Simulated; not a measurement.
# Co6Ho2B4, PBE +U: a self-consistent calculation at fixed positions

Program: an electronic-structure code (development build), plane waves with its own PAW datasets. The cell is a known structure type with other elements put in, at an estimated volume. It was generated, and needn't be a real material.

## Input

Lengths are in Å, energies in eV and positions fractional. Keys for the starting density, mixing and convergence are left out.

```yaml
crystal:
  lattice:
    - [2.52003343, 4.36482805, 0.0]
    - [7.56009828, -4.36482805, 0.0]
    - [0.0, 0.0, 3.05335964]
  atoms:
    - { symbol: Co, position: [0.25, 0.25, 0.5], spin: 3.0 }
    - { symbol: Co, position: [0.75, 0.75, 0.5], spin: -3.0 }
    - { symbol: Co, position: [0.0, 0.5, 0.5], spin: 3.0 }
    - { symbol: Co, position: [0.5, 0.0, 0.5], spin: -3.0 }
    - { symbol: Co, position: [0.25, 0.75, 0.5], spin: 3.0 }
    - { symbol: Co, position: [0.75, 0.25, 0.5], spin: -3.0 }
    - { symbol: Ho, position: [0.0, 0.0, 0.0], spin: 4.0 }
    - { symbol: Ho, position: [0.5, 0.5, 0.0], spin: -4.0 }
    - { symbol: B, position: [0.0, 0.3333, 0.0] }
    - { symbol: B, position: [0.5, 0.8333, 0.0] }
    - { symbol: B, position: [0.49995, 0.16665, 0.0] }
    - { symbol: B, position: [0.99995, 0.66665, 0.0] }
kpoints:
  mp_grid: { grid: [4, 2, 6], shift: [0.0, 0.5, 0.0] }
magnetization:
  spin_polarized: true
scf:
  occupations: { method: fermi_dirac, width: 0.0531 }
hamiltonian:
  pseudopotentials: { kind: paw }
  xc: pbe
  hubbard:
    projectors: all-electron-ortho-atomic
    sites:
      - { species: Co, l: d, u_eff: 1.66 }
      - { species: Ho, l: f, u_eff: 3.86 }
basis:
  ecutwfc: 420
```

## Result

- Free energy: -54015.8930 eV per cell, -4501.3244 eV per atom (its zero depends on the PAW datasets)
- Energy extrapolated to zero smearing: -54015.8748 eV per cell
- Valence electrons: 156
- k-points at the start of the run: 24 (the crystal's symmetry wasn't imposed)
- Spin: collinear
- Total spin moment of the cell: about 0.0 μB

Electrons near each atom are the smooth valence density's integral over a sphere (radii in Å: Co 1.39, Ho 1.40, B 1.15). The spheres may overlap, only waves up to 11 Å⁻¹ are summed, and the values aren't ionic charges. The spin moments are the program's own, from other spheres that don't overlap.

| Atom | Electrons | Spin moment, μB |
|---|---|---|
| Co 1 | 17.29 | 0.60 |
| Co 2 | 17.29 | -0.61 |
| Co 3 | 17.29 | 0.58 |
| Co 4 | 17.29 | -0.58 |
| Co 5 | 17.29 | 0.60 |
| Co 6 | 17.29 | -0.60 |
| Ho 7 | 18.85 | 4.01 |
| Ho 8 | 18.85 | -4.01 |
| B 9 | 2.93 | -0.01 |
| B 10 | 2.93 | 0.01 |
| B 11 | 2.93 | 0.01 |
| B 12 | 2.93 | -0.01 |

Long-wave Fourier components of the smooth valence density, as its integral over the cell times exp(-iG·r), in electrons:

| h k l | d, Å | Re | Im |
|---|---|---|---|
| 1 -1 0 | 4.365 | -0.35 | 0.00 |
| 1 1 0 | 4.365 | -0.35 | 0.00 |
| 0 2 0 | 4.365 | -0.34 | 0.00 |
| 0 0 1 | 3.053 | -43.7 | 0.00 |
| 2 0 0 | 2.520 | 4.24 | 0.00 |
| 1 -3 0 | 2.520 | 4.24 | 0.00 |
| 1 3 0 | 2.520 | 4.23 | 0.00 |
| 1 -1 1 | 2.502 | 44.0 | 0.00 |
| 1 -1 -1 | 2.502 | 44.0 | 0.00 |
| 1 1 1 | 2.502 | 44.0 | 0.00 |
| 1 1 -1 | 2.502 | 44.0 | 0.00 |
| 0 2 1 | 2.502 | 44.0 | 0.00 |
| 0 2 -1 | 2.502 | 44.0 | 0.00 |
| 2 -2 0 | 2.182 | 80.4 | 0.00 |

This state isn't known to be the ground state. An open f shell has many self-consistent states, and a run often ends in a higher one.
